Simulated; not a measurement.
# Er3V3Ru3, r2SCAN: a self-consistent calculation at fixed positions

Program: an electronic-structure code (development build), plane waves with its own PAW datasets. The cell is a known structure type with other elements put in, at an estimated volume. It was generated, and needn't be a real material.

## Input

Lengths are in Å, energies in eV and positions fractional. Keys for the starting density, mixing and convergence are left out.

```yaml
crystal:
  lattice:
    - [6.993289, 0.0, 0.0]
    - [-3.496645, 6.056366, 0.0]
    - [0.0, 0.0, 3.597445]
  atoms:
    - { symbol: Er, position: [0.59458, 0.0, 0.5] }
    - { symbol: Er, position: [0.40542, 0.40542, 0.5] }
    - { symbol: Er, position: [0.0, 0.59458, 0.5] }
    - { symbol: V, position: [0.25803, 0.0, 0.0] }
    - { symbol: V, position: [0.74197, 0.74197, 0.0] }
    - { symbol: V, position: [0.0, 0.25803, 0.0] }
    - { symbol: Ru, position: [0.3333, 0.6667, 0.0] }
    - { symbol: Ru, position: [0.6667, 0.3333, 0.0] }
    - { symbol: Ru, position: [0.0, 0.0, 0.5] }
kpoints:
  mp_grid: { grid: [3, 3, 5], shift: [0.0, 0.0, 0.5] }
magnetization:
  spin_polarized: false
scf:
  occupations: { method: gaussian, width: 0.0623 }
  lower_state_search: standard
hamiltonian:
  pseudopotentials: { kind: paw }
  xc: r2scan
basis:
  ecutwfc: 500
```

## Result

- Free energy: -62711.6032 eV per cell, -6967.9559 eV per atom (its zero depends on the PAW datasets)
- Energy extrapolated to zero smearing: -62711.5429 eV per cell
- Valence electrons: 153
- k-points at the start of the run: 23 (the crystal's symmetry wasn't imposed)
- Spin: not polarised

Electrons near each atom are the smooth valence density's integral over a sphere (radii in Å: Er 1.40, V 1.40, Ru 1.40). The spheres may overlap, only waves up to 11 Å⁻¹ are summed, and the values aren't ionic charges.

| Atom | Electrons |
|---|---|
| Er 1 | 20.31 |
| Er 2 | 20.31 |
| Er 3 | 20.31 |
| V 4 | 12.29 |
| V 5 | 12.29 |
| V 6 | 12.29 |
| Ru 7 | 15.43 |
| Ru 8 | 15.43 |
| Ru 9 | 15.52 |

Long-wave Fourier components of the smooth valence density, as its integral over the cell times exp(-iG·r), in electrons:

| h k l | d, Å | Re | Im |
|---|---|---|---|
| 1 -1 0 | 6.056 | -2.51 | 0.00 |
| 0 1 0 | 6.056 | -2.50 | 0.00 |
| 1 0 0 | 6.056 | -2.50 | 0.00 |
| 0 0 1 | 3.597 | -9.15 | 0.01 |
| 1 -2 0 | 3.497 | 2.46 | 13.3 |
| 2 -1 0 | 3.497 | 2.46 | -13.3 |
| 1 1 0 | 3.497 | 2.47 | 13.3 |
| 1 -1 1 | 3.093 | -2.56 | -0.01 |
| 1 -1 -1 | 3.093 | -2.56 | 0.01 |
| 0 1 1 | 3.093 | -2.54 | 0.00 |
| 0 1 -1 | 3.093 | -2.55 | 0.00 |
| 1 0 1 | 3.093 | -2.54 | 0.00 |
| 1 0 -1 | 3.093 | -2.55 | 0.00 |
| 2 -2 0 | 3.028 | 17.2 | 0.00 |

This state isn't known to be the ground state.
